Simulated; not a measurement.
# AuTb2Si4Al6, PBE: a self-consistent calculation at fixed positions

Program: an electronic-structure code (development build), plane waves with its own PAW datasets. The cell is strained, with displaced atoms. It was generated, and needn't be a real material.

## Input

Lengths are in Å, energies in eV and positions fractional. Keys for the starting density, mixing and convergence are left out.

```yaml
crystal:
  lattice:
    - [2.065246, 3.577881, 0.000568]
    - [-2.065303, 3.577914, -0.000279]
    - [0.003425, -2.384595, 16.614555]
  atoms:
    - { symbol: Au, position: [0.029812, 0.961227, 0.004195] }
    - { symbol: Tb, position: [0.438822, 0.443422, 0.311365] }
    - { symbol: Tb, position: [0.55067, 0.576843, 0.700931] }
    - { symbol: Si, position: [0.067169, 0.171406, 0.403953] }
    - { symbol: Si, position: [0.85817, 0.890468, 0.588568] }
    - { symbol: Al, position: [0.677243, 0.724875, 0.047376] }
    - { symbol: Al, position: [0.294189, 0.33223, 0.955232] }
    - { symbol: Al, position: [0.790652, 0.853684, 0.442243] }
    - { symbol: Al, position: [0.200636, 0.179491, 0.561267] }
    - { symbol: Si, position: [0.71599, 0.733346, 0.19955] }
    - { symbol: Si, position: [0.282505, 0.288327, 0.80419] }
    - { symbol: Al, position: [0.04304, 0.041079, 0.147565] }
    - { symbol: Al, position: [0.985125, 0.909903, 0.836597] }
kpoints:
  mp_grid: { grid: [5, 5, 1], shift: [0.5, 0.5, 0.0] }
magnetization:
  spin_polarized: false
scf:
  occupations: { method: fermi_dirac }
  lower_state_search: "off"
hamiltonian:
  pseudopotentials: { kind: paw }
  xc: pbe
basis:
  ecutwfc: 420
```

## Result

- Free energy: -38798.4618 eV per cell, -2984.4971 eV per atom (its zero depends on the PAW datasets)
- Energy extrapolated to zero smearing: -38797.6060 eV per cell
- Valence electrons: 91
- k-points at the start of the run: 13
- Spin: not polarised

Electrons near each atom are the smooth valence density's integral over a sphere (radii in Å: Au 1.40, Tb 1.40, Si 1.40, Al 1.40). The spheres may overlap, only waves up to 11 Å⁻¹ are summed, and the values aren't ionic charges.

| Atom | Electrons |
|---|---|
| Au 1 | 18.45 |
| Tb 2 | 16.97 |
| Tb 3 | 16.93 |
| Si 4 | 3.65 |
| Si 5 | 3.63 |
| Al 6 | 2.59 |
| Al 7 | 2.46 |
| Al 8 | 2.34 |
| Al 9 | 2.28 |
| Si 10 | 3.46 |
| Si 11 | 3.63 |
| Al 12 | 2.32 |
| Al 13 | 2.27 |

Long-wave Fourier components of the smooth valence density, as its integral over the cell times exp(-iG·r), in electrons:

| h k l | d, Å | Re | Im |
|---|---|---|---|
| 0 0 1 | 16.615 | 5.40 | -0.02 |
| 0 0 2 | 8.307 | -6.05 | 1.09 |
| 0 0 3 | 5.538 | 37.2 | -4.82 |
| 0 0 4 | 4.154 | 17.2 | -3.09 |
| 1 1 -1 | 3.569 | -6.97 | 1.02 |
| 1 0 0 | 3.568 | -7.97 | -2.86 |
| 0 1 0 | 3.568 | -7.44 | 4.67 |
| 1 1 0 | 3.542 | 27.9 | 0.72 |
| 0 1 -1 | 3.541 | 26.3 | 3.92 |
| 1 0 -1 | 3.541 | 24.5 | -1.57 |
| 1 1 -2 | 3.439 | 10.3 | 1.22 |
| 1 0 1 | 3.439 | 13.0 | -3.71 |
| 0 1 1 | 3.438 | 10.6 | 3.42 |
| 1 1 1 | 3.368 | 19.4 | -0.30 |

This state isn't known to be the ground state.
